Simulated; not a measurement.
# F6MoNa, PBEsol with spin-orbit coupling: a self-consistent calculation at fixed positions

Program: an electronic-structure code (development build), plane waves with its own PAW datasets. The cell is strained, with displaced atoms. It was generated, and needn't be a real material.

## Input

Lengths are in Å, energies in eV and positions fractional. Keys for the starting density, mixing and convergence are left out.

```yaml
crystal:
  lattice:
    - [-0.044464, 4.188427, 4.305519]
    - [4.0848, 0.024223, 4.236832]
    - [3.99398, 4.02892, 0.115043]
  atoms:
    - { symbol: F, position: [0.791079, 0.215358, 0.204259] }
    - { symbol: F, position: [0.20411, 0.772163, 0.218092] }
    - { symbol: F, position: [0.215184, 0.788411, 0.788536] }
    - { symbol: F, position: [0.794351, 0.20429, 0.786489] }
    - { symbol: F, position: [0.202793, 0.224392, 0.788691] }
    - { symbol: F, position: [0.789804, 0.787032, 0.208427] }
    - { symbol: Mo, position: [0.995302, 0.007516, 0.991806], spin: 2, spin_axis: [-0.51645, 0.64004, -0.56889] }
    - { symbol: Na, position: [0.513007, 0.495963, 0.495993] }
kpoints:
  mp_grid: { grid: [4, 4, 4], shift: [0.0, 0.0, 0.5] }
magnetization:
  noncollinear: true
  spin_orbit: true
scf:
  occupations: { method: fermi_dirac }
hamiltonian:
  pseudopotentials: { kind: paw_fr }
  xc: pbesol
basis:
  ecutwfc: 420
```

## Result

- Free energy: -11178.7975 eV per cell, -1397.3497 eV per atom (its zero depends on the PAW datasets)
- Energy extrapolated to zero smearing: -11178.7205 eV per cell
- Valence electrons: 65
- k-points at the start of the run: 64
- Spin: spinor wavefunctions
- Total spin moment of the cell: about (-0.3, -0.1, -0.9) μB

Electrons near each atom are the smooth valence density's integral over a sphere (radii in Å: F 0.96, Mo 1.40, Na 1.40). The spheres may overlap, only waves up to 11 Å⁻¹ are summed, and the values aren't ionic charges. The spin moments are the program's own, under a smooth weight round each atom that overlaps its neighbours', so an atom can show some of a neighbour's spin and they needn't add up to the total.

| Atom | Electrons | Spin moment (x, y, z), μB |
|---|---|---|
| F 1 | 6.88 | -0.04, -0.02, -0.11 |
| F 2 | 6.82 | -0.03, -0.01, -0.09 |
| F 3 | 6.87 | -0.04, -0.01, -0.10 |
| F 4 | 6.92 | -0.04, -0.02, -0.12 |
| F 5 | 6.81 | -0.04, -0.02, -0.12 |
| F 6 | 6.81 | -0.04, -0.02, -0.11 |
| Mo 7 | 16.23 | -0.21, -0.09, -0.59 |
| Na 8 | 8.25 | 0.00, 0.00, 0.00 |

Long-wave Fourier components of the smooth valence density, as the integral over the cell of the density times exp(-iG·r), in electrons:

| h k l | d, Å | Re | Im |
|---|---|---|---|
| 1 0 0 | 4.864 | 12.9 | 0.90 |
| 1 1 1 | 4.791 | 12.4 | 0.73 |
| 0 1 0 | 4.761 | 10.8 | -0.53 |
| 0 0 1 | 4.619 | 11.8 | 0.34 |
| 1 1 0 | 4.210 | 30.7 | 0.15 |
| 1 0 1 | 4.092 | 30.7 | 0.89 |
| 0 1 1 | 4.060 | 30.6 | 0.70 |
| 2 1 1 | 3.002 | 6.18 | -1.43 |
| 1 2 1 | 2.941 | 5.19 | 1.94 |
| 1 -1 0 | 2.932 | 5.56 | 1.22 |
| 1 0 -1 | 2.905 | 5.80 | -0.39 |
| 0 1 -1 | 2.871 | 5.07 | -1.50 |
| 1 1 2 | 2.835 | 5.71 | 0.03 |
| 2 2 1 | 2.556 | -0.32 | 1.13 |

This state isn't known to be the ground state.
